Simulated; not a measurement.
# Lu2Mn4, PBE: a self-consistent calculation at fixed positions

Program: an electronic-structure code (development build), plane waves with its own PAW datasets. The cell is a known structure type with other elements put in, then strained and with its atoms displaced. It was generated, and needn't be a real material.

## Input

Lengths are in Å, energies in eV and positions fractional. Keys for the starting density, mixing and convergence are left out.

```yaml
crystal:
  lattice:
    - [0.050263, 3.738442, 3.661371]
    - [3.604823, 0.029495, 3.682139]
    - [3.551321, 3.705708, 0.082997]
  atoms:
    - { symbol: Lu, position: [0.975214, 0.987081, 0.98399] }
    - { symbol: Lu, position: [0.290461, 0.224882, 0.206727] }
    - { symbol: Mn, position: [0.595856, 0.607505, 0.663812] }
    - { symbol: Mn, position: [0.172531, 0.611544, 0.671765] }
    - { symbol: Mn, position: [0.597671, 0.546818, 0.148586] }
    - { symbol: Mn, position: [0.705504, 0.110671, 0.6022] }
kpoints:
  mp_grid: { grid: [4, 4, 5], shift: [0.5, 0.5, 0.0] }
magnetization:
  spin_polarized: false
scf:
  occupations: { method: fermi_dirac }
  lower_state_search: "off"
hamiltonian:
  pseudopotentials: { kind: paw }
  xc: pbe
basis:
  ecutwfc: 420
```

## Result

- Free energy: -45058.2769 eV per cell, -7509.7128 eV per atom (its zero depends on the PAW datasets)
- Energy extrapolated to zero smearing: -45058.1243 eV per cell
- Valence electrons: 110
- k-points at the start of the run: 40
- Spin: not polarised

Electrons near each atom are the smooth valence density's integral over a sphere (radii in Å: Lu 1.40, Mn 1.40). The spheres may overlap, only waves up to 11 Å⁻¹ are summed, and the values aren't ionic charges.

| Atom | Electrons |
|---|---|
| Lu 1 | 23.19 |
| Lu 2 | 23.21 |
| Mn 3 | 14.92 |
| Mn 4 | 14.92 |
| Mn 5 | 14.76 |
| Mn 6 | 14.76 |

Long-wave Fourier components of the smooth valence density, as the integral over the cell of the density times exp(-iG·r), in electrons:

| h k l | d, Å | Re | Im |
|---|---|---|---|
| 1 1 1 | 4.253 | -2.09 | 14.6 |
| 0 1 0 | 4.209 | 1.98 | -7.05 |
| 1 0 0 | 4.173 | -2.98 | -1.42 |
| 0 0 1 | 4.124 | 10.8 | 1.46 |
| 1 0 1 | 3.707 | 0.77 | 3.32 |
| 1 1 0 | 3.629 | 17.3 | 8.02 |
| 0 1 1 | 3.552 | -9.10 | -5.07 |
| 2 1 1 | 2.615 | 27.8 | 10.2 |
| 1 2 1 | 2.576 | 24.0 | 15.7 |
| 0 1 -1 | 2.571 | 31.6 | -0.46 |
| 1 -1 0 | 2.566 | 31.5 | 1.40 |
| 1 1 2 | 2.563 | 25.9 | 3.82 |
| 1 0 -1 | 2.502 | 26.1 | -11.3 |
| 2 1 2 | 2.238 | 24.2 | -13.6 |

This state isn't known to be the ground state. Spin polarisation was switched off, and a magnetic state may lie much lower.
